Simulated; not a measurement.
# Ag2Tl2S4, PBE: a self-consistent calculation at fixed positions

Program: an electronic-structure code (development build), plane waves with its own PAW datasets. The cell is a known structure type with other elements put in, then strained and with its atoms displaced. It was generated, and needn't be a real material.

## Input

Lengths are in Å, energies in eV and positions fractional. Keys for the starting density, mixing and convergence are left out.

```yaml
crystal:
  lattice:
    - [-0.123269, 5.979243, 0.116587]
    - [6.127902, -0.123269, -0.07125]
    - [3.066498, 2.822966, -5.334756]
  atoms:
    - { symbol: Ag, position: [0.008056, 0.973224, 0.000897] }
    - { symbol: Ag, position: [0.707474, 0.17118, 0.530086] }
    - { symbol: Tl, position: [0.528, 0.522122, 0.990641] }
    - { symbol: Tl, position: [0.303002, 0.78458, 0.474297] }
    - { symbol: S, position: [0.398515, 0.415468, 0.758796] }
    - { symbol: S, position: [0.563677, 0.121367, 0.230486] }
    - { symbol: S, position: [0.92546, 0.81282, 0.724371] }
    - { symbol: S, position: [0.210232, 0.620804, 0.262218] }
kpoints:
  mp_grid: { grid: [4, 4, 4], shift: [0.0, 0.0, 0.5] }
magnetization:
  spin_polarized: false
scf:
  occupations: { method: fermi_dirac }
  lower_state_search: "off"
hamiltonian:
  pseudopotentials: { kind: paw }
  xc: pbe
basis:
  ecutwfc: 420
```

## Result

- Free energy: -41673.5214 eV per cell, -5209.1902 eV per atom (its zero depends on the PAW datasets)
- Energy extrapolated to zero smearing: -41673.5210 eV per cell
- Valence electrons: 88
- k-points at the start of the run: 32
- Spin: not polarised

Electrons near each atom are the smooth valence density's integral over a sphere (radii in Å: Ag 1.40, Tl 1.40, S 1.32). The spheres may overlap, only waves up to 11 Å⁻¹ are summed, and the values aren't ionic charges.

| Atom | Electrons |
|---|---|
| Ag 1 | 17.85 |
| Ag 2 | 17.86 |
| Tl 3 | 11.71 |
| Tl 4 | 12.04 |
| S 5 | 5.42 |
| S 6 | 5.92 |
| S 7 | 5.54 |
| S 8 | 5.47 |

Long-wave Fourier components of the smooth valence density, as its integral over the cell times exp(-iG·r), in electrons:

| h k l | d, Å | Re | Im |
|---|---|---|---|
| 0 1 1 | 5.367 | -1.20 | 5.28 |
| 0 0 1 | 5.353 | 0.15 | 1.94 |
| 1 0 0 | 5.303 | -4.03 | 3.75 |
| 0 1 0 | 5.264 | 13.8 | 1.57 |
| 1 0 1 | 5.133 | 5.81 | -2.60 |
| 1 -1 0 | 4.364 | -0.02 | -0.60 |
| 1 1 1 | 4.192 | 2.07 | -4.75 |
| 1 -1 -1 | 3.458 | 40.0 | -17.8 |
| 1 1 0 | 3.319 | 38.1 | 16.1 |
| 1 -1 1 | 3.312 | 42.4 | 3.00 |
| 1 1 2 | 3.282 | 40.0 | -7.02 |
| 1 0 -1 | 3.117 | 15.5 | -6.50 |
| 0 1 2 | 3.114 | 8.17 | -6.14 |
| 0 2 1 | 3.061 | 25.3 | 8.87 |

This state isn't known to be the ground state.
